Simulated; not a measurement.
# Pt2Os2Lu7, a composed functional: a self-consistent calculation at fixed positions

Program: an electronic-structure code (development build), plane waves with its own PAW datasets. The cell is a known structure type with other elements put in, at an estimated volume. It was generated, and needn't be a real material.

## Input

Lengths are in Å, energies in eV and positions fractional. Keys for the starting density, mixing and convergence are left out.

```yaml
crystal:
  lattice:
    - [-1.85183, 7.319215, 4.549159]
    - [3.70366, 0.0, 0.0]
    - [1.85183, 7.319215, -4.549159]
  atoms:
    - { symbol: Pt, position: [0.3389, 0.3389, 0.6611] }
    - { symbol: Os, position: [0.3048, 0.0684, 0.168] }
    - { symbol: Os, position: [0.832, 0.0684, 0.6952] }
    - { symbol: Pt, position: [0.7335, 0.2335, 0.2665] }
    - { symbol: Lu, position: [0.0855, 0.7312, 0.6231] }
    - { symbol: Lu, position: [0.3769, 0.7312, 0.9145] }
    - { symbol: Lu, position: [0.0, 0.0, 0.0] }
    - { symbol: Lu, position: [0.716, 0.5823, 0.5514] }
    - { symbol: Lu, position: [0.4486, 0.5823, 0.284] }
    - { symbol: Lu, position: [0.6907, 0.376, 0.9387] }
    - { symbol: Lu, position: [0.0613, 0.376, 0.3093] }
kpoints:
  mp_grid: { grid: [3, 5, 3], shift: [0.0, 0.0, 0.0] }
magnetization:
  spin_polarized: false
scf:
  occupations: { method: fermi_dirac }
  lower_state_search: "off"
hamiltonian:
  pseudopotentials: { kind: paw }
  xc: { exchange: { pbe: 0.63, rpbe: 0.37 }, correlation: lda }
basis:
  ecutwfc: 420
```

## Result

- Free energy: -151940.1440 eV per cell, -13812.7404 eV per atom (its zero depends on the PAW datasets)
- Energy extrapolated to zero smearing: -151940.0324 eV per cell
- Valence electrons: 243
- k-points at the start of the run: 16
- Spin: not polarised

Electrons near each atom are the smooth valence density's integral over a sphere (radii in Å: Pt 1.40, Os 1.40, Lu 1.40). The spheres may overlap, only waves up to 11 Å⁻¹ are summed, and the values aren't ionic charges.

| Atom | Electrons |
|---|---|
| Pt 1 | 17.01 |
| Os 2 | 15.24 |
| Os 3 | 15.24 |
| Pt 4 | 17.02 |
| Lu 5 | 23.03 |
| Lu 6 | 23.03 |
| Lu 7 | 22.79 |
| Lu 8 | 23.10 |
| Lu 9 | 23.10 |
| Lu 10 | 23.17 |
| Lu 11 | 23.17 |

Long-wave Fourier components of the smooth valence density, as its integral over the cell times exp(-iG·r), in electrons:

| h k l | d, Å | Re | Im |
|---|---|---|---|
| 0 0 1 | 7.727 | 4.43 | -1.51 |
| 1 0 0 | 7.727 | 4.43 | 1.51 |
| 1 0 1 | 7.319 | -21.3 | 0.00 |
| 1 0 -1 | 4.549 | -1.97 | -12.9 |
| 1 0 2 | 4.300 | 2.88 | 1.29 |
| 2 0 1 | 4.300 | 2.88 | -1.29 |
| 0 0 2 | 3.864 | -6.80 | -5.47 |
| 2 0 0 | 3.864 | -6.80 | 5.47 |
| 2 0 2 | 3.660 | -6.97 | 0.00 |
| 0 1 1 | 3.591 | 7.87 | 0.00 |
| 1 -1 0 | 3.591 | 7.87 | 0.00 |
| 0 1 0 | 3.430 | -30.6 | -2.34 |
| 1 -1 -1 | 3.430 | -30.6 | -2.33 |
| 0 1 2 | 3.106 | 17.2 | 6.83 |

This state isn't known to be the ground state.
